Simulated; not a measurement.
# Sc2, r2SCAN: a self-consistent calculation at fixed positions

Program: an electronic-structure code (development build), plane waves with its own PAW datasets. The system is an isolated atom, molecule or cluster in a periodic box.

## Input

Lengths are in Å, energies in eV and positions fractional. Keys for the starting density, mixing and convergence are left out.

```yaml
crystal:
  lattice:
    - [9.160802, 0.0, 0.0]
    - [0.0, 12.384774, 0.0]
    - [0.0, 0.0, 14.180437]
  atoms:
    - { symbol: Sc, position: [0.591152, 0.293298, 0.223806] }
    - { symbol: Sc, position: [0.682445, 0.504959, 0.030441] }
kpoints:
  mp_grid: { grid: [1, 1, 1], shift: [0.0, 0.0, 0.0] }
magnetization:
  spin_polarized: false
scf:
  occupations: { method: fermi_dirac }
  lower_state_search: "off"
hamiltonian:
  pseudopotentials: { kind: paw }
  xc: r2scan
basis:
  ecutwfc: 500
```

## Result

- Free energy: -4272.5996 eV per cell, -2136.2998 eV per atom (its zero depends on the PAW datasets)
- Energy extrapolated to zero smearing: -4272.4011 eV per cell
- Valence electrons: 22
- k-points at the start of the run: 1
- Spin: not polarised

Electrons near each atom are the smooth valence density's integral over a sphere (radii in Å: Sc 1.40). The spheres may overlap, only waves up to 11 Å⁻¹ are summed, and the values aren't ionic charges.

| Atom | Electrons |
|---|---|
| Sc 1 | 9.17 |
| Sc 2 | 9.17 |

Long-wave Fourier components of the smooth valence density, as its integral over the cell times exp(-iG·r), in electrons:

| h k l | d, Å | Re | Im |
|---|---|---|---|
| 0 0 1 | 14.180 | 12.1 | -12.5 |
| 0 1 0 | 12.385 | -13.3 | -9.76 |
| 0 1 1 | 9.328 | -19.8 | 3.30 |
| 0 1 -1 | 9.328 | -0.83 | -5.95 |
| 1 0 0 | 9.161 | -12.6 | 14.6 |
| 1 0 1 | 7.695 | 1.61 | 18.3 |
| 1 0 -1 | 7.695 | -12.2 | 0.74 |
| 1 1 0 | 7.365 | 10.9 | -2.51 |
| 1 -1 0 | 7.365 | 1.38 | -17.8 |
| 0 0 2 | 7.090 | -0.18 | -6.73 |
| 1 1 1 | 6.536 | 9.10 | -15.0 |
| 1 1 -1 | 6.536 | 0.30 | 0.19 |
| 1 -1 1 | 6.536 | -6.84 | -7.78 |
| 1 -1 -1 | 6.536 | 13.9 | -11.6 |

This state isn't known to be the ground state.
